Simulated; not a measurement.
# Zn4Ag2Au2, a composed functional: a self-consistent calculation at fixed positions

Program: an electronic-structure code (development build), plane waves with its own PAW datasets. The cell is strained, with displaced atoms. It was generated, and needn't be a real material.

## Input

Lengths are in Å, energies in eV and positions fractional. Keys for the starting density, mixing and convergence are left out.

```yaml
crystal:
  lattice:
    - [-3.173328, 0.020187, 3.067923]
    - [3.208742, 0.07045, 3.103337]
    - [0.050263, 6.425144, 0.090637]
  atoms:
    - { symbol: Zn, position: [0.987999, 0.524315, 0.235511] }
    - { symbol: Zn, position: [0.514923, 0.995327, 0.743988] }
    - { symbol: Zn, position: [0.006024, 0.509956, 0.751908] }
    - { symbol: Zn, position: [0.478067, 0.994853, 0.273011] }
    - { symbol: Ag, position: [0.00949, 0.989194, 0.024012] }
    - { symbol: Ag, position: [0.513066, 0.552702, 0.518362] }
    - { symbol: Au, position: [0.981758, 0.030204, 0.506379] }
    - { symbol: Au, position: [0.53572, 0.510911, 0.017352] }
kpoints:
  mp_grid: { grid: [4, 4, 3], shift: [0.0, 0.0, 0.5] }
magnetization:
  spin_polarized: false
scf:
  occupations: { method: cold, width: 0.1742 }
  lower_state_search: "off"
hamiltonian:
  pseudopotentials: { kind: paw }
  xc: { exchange: r2scan, correlation: pbesol }
basis:
  ecutwfc: 500
```

## Result

- Free energy: -54902.9477 eV per cell, -6862.8685 eV per atom (its zero depends on the PAW datasets)
- Energy extrapolated to zero smearing: -54902.9489 eV per cell
- Valence electrons: 124
- k-points at the start of the run: 26
- Spin: not polarised

Electrons near each atom are the smooth valence density's integral over a sphere (radii in Å: Zn 1.40, Ag 1.40, Au 1.40). The spheres may overlap, only waves up to 11 Å⁻¹ are summed, and the values aren't ionic charges.

| Atom | Electrons |
|---|---|
| Zn 1 | 11.42 |
| Zn 2 | 11.33 |
| Zn 3 | 11.29 |
| Zn 4 | 11.35 |
| Ag 5 | 18.15 |
| Ag 6 | 18.23 |
| Au 7 | 17.97 |
| Au 8 | 17.95 |

Long-wave Fourier components of the smooth valence density, as its integral over the cell times exp(-iG·r), in electrons:

| h k l | d, Å | Re | Im |
|---|---|---|---|
| 0 0 1 | 6.423 | -1.02 | -1.62 |
| 0 1 0 | 4.460 | 0.71 | 7.10 |
| 1 0 0 | 4.411 | 0.41 | 5.37 |
| 0 1 1 | 3.719 | -1.39 | -1.81 |
| 1 0 1 | 3.653 | 3.08 | -2.21 |
| 1 0 -1 | 3.620 | 5.25 | 1.54 |
| 0 1 -1 | 3.610 | -2.62 | 1.63 |
| 0 0 2 | 3.211 | 15.6 | -10.2 |
| 1 -1 0 | 3.191 | 15.4 | 1.33 |
| 1 1 0 | 3.084 | 14.2 | -8.89 |
| 1 -1 -1 | 2.875 | 5.68 | -8.28 |
| 1 -1 1 | 2.840 | -3.23 | -11.3 |
| 1 1 1 | 2.812 | -0.73 | 1.37 |
| 1 1 -1 | 2.750 | 2.88 | 4.19 |

This state isn't known to be the ground state.
